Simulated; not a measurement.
# Y4F4S4, PBE: a self-consistent calculation at fixed positions

Program: an electronic-structure code (development build), plane waves with its own PAW datasets. The cell is strained, with displaced atoms. It was generated, and needn't be a real material.

## Input

Lengths are in Å, energies in eV and positions fractional. Keys for the starting density, mixing and convergence are left out.

```yaml
crystal:
  lattice:
    - [4.088646, -0.147885, 0.05284]
    - [-2.172396, 3.566505, 0.024837]
    - [0.217148, 0.243228, 16.319691]
  atoms:
    - { symbol: "Y", position: [0.997983, 0.983004, 0.992841] }
    - { symbol: "Y", position: [0.946709, 0.955013, 0.495303] }
    - { symbol: F, position: [0.020903, 0.999822, 0.246937] }
    - { symbol: F, position: [0.008636, 0.010035, 0.749315] }
    - { symbol: "Y", position: [0.338714, 0.654257, 0.249693] }
    - { symbol: "Y", position: [0.683668, 0.33175, 0.751179] }
    - { symbol: F, position: [0.333201, 0.66988, 0.749574] }
    - { symbol: F, position: [0.670434, 0.329517, 0.247658] }
    - { symbol: S, position: [0.297565, 0.663919, 0.087064] }
    - { symbol: S, position: [0.656693, 0.318238, 0.586379] }
    - { symbol: S, position: [0.29336, 0.634478, 0.413432] }
    - { symbol: S, position: [0.664273, 0.328579, 0.91711] }
kpoints:
  mp_grid: { grid: [5, 5, 2], shift: [0.0, 0.0, 0.5] }
magnetization:
  spin_polarized: false
scf:
  occupations: { method: fermi_dirac }
  lower_state_search: "off"
hamiltonian:
  pseudopotentials: { kind: paw }
  xc: pbe
basis:
  ecutwfc: 420
```

## Result

- Free energy: -22260.4364 eV per cell, -1855.0364 eV per atom (its zero depends on the PAW datasets)
- Energy extrapolated to zero smearing: -22260.4364 eV per cell
- Valence electrons: 96
- k-points at the start of the run: 25
- Spin: not polarised

Electrons near each atom are the smooth valence density's integral over a sphere (radii in Å: Y 1.40, F 0.96, S 1.32). The spheres may overlap, only waves up to 11 Å⁻¹ are summed, and the values aren't ionic charges.

| Atom | Electrons |
|---|---|
| Y 1 | 8.87 |
| Y 2 | 8.84 |
| F 3 | 6.75 |
| F 4 | 6.75 |
| Y 5 | 8.81 |
| Y 6 | 8.81 |
| F 7 | 6.75 |
| F 8 | 6.75 |
| S 9 | 5.42 |
| S 10 | 5.43 |
| S 11 | 5.49 |
| S 12 | 5.53 |

Long-wave Fourier components of the smooth valence density, as its integral over the cell times exp(-iG·r), in electrons:

| h k l | d, Å | Re | Im |
|---|---|---|---|
| 0 0 1 | 16.310 | 0.34 | 0.01 |
| 0 0 2 | 8.155 | -16.9 | 0.75 |
| 0 0 3 | 5.437 | -0.53 | 0.38 |
| 0 0 4 | 4.077 | 43.4 | 3.10 |
| 1 -1 0 | 3.639 | 3.81 | -0.65 |
| 1 -1 1 | 3.558 | 5.25 | -2.00 |
| 1 -1 -1 | 3.545 | -5.90 | -0.82 |
| 0 1 0 | 3.484 | 4.52 | 1.05 |
| 0 1 1 | 3.429 | 6.46 | 0.24 |
| 1 0 0 | 3.413 | 6.53 | 0.65 |
| 0 1 -1 | 3.386 | -5.32 | -1.82 |
| 1 0 1 | 3.367 | -6.16 | -1.67 |
| 1 -1 2 | 3.334 | 8.28 | 0.50 |
| 1 0 -1 | 3.315 | 6.65 | -1.56 |

This state isn't known to be the ground state.
